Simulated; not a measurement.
# Se6Al4, r2SCAN: a self-consistent calculation at fixed positions

Program: an electronic-structure code (development build), plane waves with its own PAW datasets. The cell is strained, with displaced atoms. It was generated, and needn't be a real material.

## Input

Lengths are in Å, energies in eV and positions fractional. Keys for the starting density, mixing and convergence are left out.

```yaml
crystal:
  lattice:
    - [-0.036837, 6.734427, 0.031561]
    - [5.763042, -3.399179, -0.02981]
    - [3.734327, -0.05009, -6.178246]
  atoms:
    - { symbol: Se, position: [0.735387, 0.313537, 0.021943] }
    - { symbol: Se, position: [0.567025, 0.345006, 0.505701] }
    - { symbol: Se, position: [0.093334, 0.995065, 0.987415] }
    - { symbol: Se, position: [0.920975, 0.016336, 0.499139] }
    - { symbol: Se, position: [0.396997, 0.640892, 0.027418] }
    - { symbol: Se, position: [0.26409, 0.683821, 0.473296] }
    - { symbol: Al, position: [0.4569, 0.081638, 0.856858] }
    - { symbol: Al, position: [0.638109, 0.092082, 0.377908] }
    - { symbol: Al, position: [0.154746, 0.451482, 0.84784] }
    - { symbol: Al, position: [0.303516, 0.432636, 0.384863] }
kpoints:
  mp_grid: { grid: [3, 4, 3], shift: [0.0, 0.5, 0.0] }
magnetization:
  spin_polarized: false
scf:
  occupations: { method: fermi_dirac }
  lower_state_search: "off"
hamiltonian:
  pseudopotentials: { kind: paw }
  xc: r2scan
basis:
  ecutwfc: 500
```

## Result

- Free energy: -35037.8707 eV per cell, -3503.7871 eV per atom (its zero depends on the PAW datasets)
- Energy extrapolated to zero smearing: -35037.8707 eV per cell
- Valence electrons: 108
- k-points at the start of the run: 18
- Spin: not polarised

Electrons near each atom are the smooth valence density's integral over a sphere (radii in Å: Se 1.40, Al 1.40). The spheres may overlap, only waves up to 11 Å⁻¹ are summed, and the values aren't ionic charges.

| Atom | Electrons |
|---|---|
| Se 1 | 15.29 |
| Se 2 | 15.43 |
| Se 3 | 15.14 |
| Se 4 | 15.21 |
| Se 5 | 15.38 |
| Se 6 | 15.41 |
| Al 7 | 2.48 |
| Al 8 | 2.50 |
| Al 9 | 2.18 |
| Al 10 | 2.84 |

Long-wave Fourier components of the smooth valence density, as the integral over the cell of the density times exp(-iG·r), in electrons:

| h k l | d, Å | Re | Im |
|---|---|---|---|
| 0 0 1 | 6.169 | -0.58 | -4.87 |
| 1 -1 0 | 5.565 | -0.46 | 2.29 |
| 1 0 0 | 5.542 | -4.57 | -5.96 |
| 0 1 1 | 5.465 | 2.03 | 2.94 |
| 1 -1 -1 | 4.941 | -7.28 | -6.47 |
| 0 1 0 | 4.909 | 0.18 | -4.44 |
| 1 0 1 | 4.871 | 1.34 | 1.44 |
| 1 0 -1 | 3.639 | 1.78 | -3.76 |
| 1 -1 1 | 3.623 | 1.46 | 1.60 |
| 0 1 2 | 3.580 | -2.15 | 2.51 |
| 2 -1 0 | 3.367 | 33.5 | 1.08 |
| 1 -2 -1 | 3.345 | 1.40 | -42.6 |
| 1 1 1 | 3.313 | 0.28 | -32.3 |
| 0 1 -1 | 3.130 | -2.48 | -4.01 |

This state isn't known to be the ground state.
